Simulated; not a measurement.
# HfRhSn, a composed functional +U: a self-consistent calculation at fixed positions

Program: an electronic-structure code (development build), plane waves with its own PAW datasets. The cell is a known structure type with other elements put in, at an estimated volume. It was generated, and needn't be a real material.

## Input

Lengths are in Å, energies in eV and positions fractional. Keys for the starting density, mixing and convergence are left out.

```yaml
crystal:
  lattice:
    - [0.0, 3.115399, 3.115399]
    - [3.115399, 0.0, 3.115399]
    - [3.115399, 3.115399, 0.0]
  atoms:
    - { symbol: Hf, position: [0.0, 0.0, 0.0] }
    - { symbol: Rh, position: [0.5, 0.5, 0.5] }
    - { symbol: Sn, position: [0.25, 0.25, 0.25] }
kpoints:
  mp_grid: { grid: [5, 5, 5], shift: [0.0, 0.0, 0.0] }
magnetization:
  spin_polarized: false
scf:
  occupations: { method: fermi_dirac, width: 0.0118 }
  lower_state_search: "off"
hamiltonian:
  pseudopotentials: { kind: paw }
  xc: { exchange: { slater: 0.39, pbe: 0.61 }, correlation: pbesol }
  hubbard:
    projectors: all-electron-ortho-atomic
    sites: [{ species: Rh, l: d, u_eff: 2.54 }]
basis:
  ecutwfc: 420
```

## Result

- Free energy: -27904.2535 eV per cell, -9301.4178 eV per atom (its zero depends on the PAW datasets)
- Energy extrapolated to zero smearing: -27904.2522 eV per cell
- Valence electrons: 57
- k-points at the start of the run: 10
- Spin: not polarised

Electrons near each atom are the smooth valence density's integral over a sphere (radii in Å: Hf 1.40, Rh 1.40, Sn 1.40). The spheres may overlap, only waves up to 11 Å⁻¹ are summed, and the values aren't ionic charges.

| Atom | Electrons |
|---|---|
| Hf 1 | 23.99 |
| Rh 2 | 16.35 |
| Sn 3 | 12.84 |

Eigenvalues of the Hubbard occupation matrices (for one spin):

- Rh 2 4d: 0.85 0.85 0.85 0.85 0.85

Long-wave Fourier components of the smooth valence density, as the integral over the cell of the density times exp(-iG·r), in electrons:

| h k l | d, Å | Re | Im |
|---|---|---|---|
| 0 0 1 | 3.597 | 6.95 | -9.37 |
| 0 1 0 | 3.597 | 6.95 | -9.37 |
| 1 0 0 | 3.597 | 6.95 | -9.37 |
| 1 1 1 | 3.597 | 6.95 | 9.37 |
| 0 1 1 | 3.115 | 20.4 | 0.00 |
| 1 0 1 | 3.115 | 20.4 | 0.00 |
| 1 1 0 | 3.115 | 20.4 | 0.00 |
| 0 1 -1 | 2.203 | 27.0 | 0.00 |
| 1 0 -1 | 2.203 | 27.0 | 0.00 |
| 1 1 2 | 2.203 | 27.0 | 0.00 |
| 1 2 1 | 2.203 | 27.0 | 0.00 |
| 1 -1 0 | 2.203 | 27.0 | 0.00 |
| 2 1 1 | 2.203 | 27.0 | 0.00 |
| 0 1 2 | 1.879 | 5.27 | 4.67 |

This state isn't known to be the ground state.
